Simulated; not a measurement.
# SnS2, revPBE with spin-orbit coupling: a self-consistent calculation at fixed positions

Program: an electronic-structure code (development build), plane waves with its own PAW datasets. The cell matches entry 1011330 of the Crystallography Open Database, at 1.035 times its volume per atom.

## Input

Lengths are in Å, energies in eV and positions fractional. Keys for the starting density, mixing and convergence are left out.

```yaml
crystal:
  lattice:
    - [3.66147372, 0.0, 0.0]
    - [-1.83073686, 3.17092727, 0.0]
    - [0.0, 0.0, 5.91702244]
  atoms:
    - { symbol: Sn, position: [0.0, 0.0, 0.0] }
    - { symbol: S, position: [0.3333, 0.6667, 0.25] }
    - { symbol: S, position: [0.6667, 0.3333, 0.75] }
kpoints:
  mp_grid: { grid: [6, 6, 3], shift: [0.0, 0.0, 0.5] }
magnetization:
  noncollinear: true
  spin_orbit: true
scf:
  occupations: { method: fermi_dirac, width: 0.0161 }
hamiltonian:
  pseudopotentials: { kind: paw_fr }
  xc: revpbe
basis:
  ecutwfc: 420
```

## Result

- Free energy: -7842.6052 eV per cell, -2614.2017 eV per atom (its zero depends on the PAW datasets)
- Energy extrapolated to zero smearing: -7842.6052 eV per cell
- Valence electrons: 26
- k-points at the start of the run: 34
- Spin: spinor wavefunctions, with every site's spin moment under 0.01 μB

Electrons near each atom are the smooth valence density's integral over a sphere (radii in Å: Sn 1.40, S 1.32). The spheres may overlap, only waves up to 11 Å⁻¹ are summed, and the values aren't ionic charges.

| Atom | Electrons |
|---|---|
| Sn 1 | 12.24 |
| S 2 | 5.31 |
| S 3 | 5.31 |

Long-wave Fourier components of the smooth valence density, as its integral over the cell times exp(-iG·r), in electrons:

| h k l | d, Å | Re | Im |
|---|---|---|---|
| 0 0 1 | 5.917 | 11.7 | 0.00 |
| 1 -1 0 | 3.171 | 5.56 | 0.00 |
| 1 0 0 | 3.171 | 5.57 | 0.00 |
| 0 1 0 | 3.171 | 5.57 | 0.00 |
| 0 0 2 | 2.958 | 2.96 | 0.00 |
| 1 -1 1 | 2.795 | 11.6 | 0.00 |
| 1 -1 -1 | 2.795 | 3.55 | 0.00 |
| 0 1 1 | 2.795 | 11.6 | 0.00 |
| 0 1 -1 | 2.795 | 3.55 | 0.00 |
| 1 0 1 | 2.795 | 3.55 | 0.00 |
| 1 0 -1 | 2.795 | 11.6 | 0.00 |
| 1 -1 2 | 2.163 | 7.03 | 0.00 |
| 1 -1 -2 | 2.163 | 6.79 | 0.00 |
| 0 1 2 | 2.163 | 7.03 | 0.00 |

This state isn't known to be the ground state.
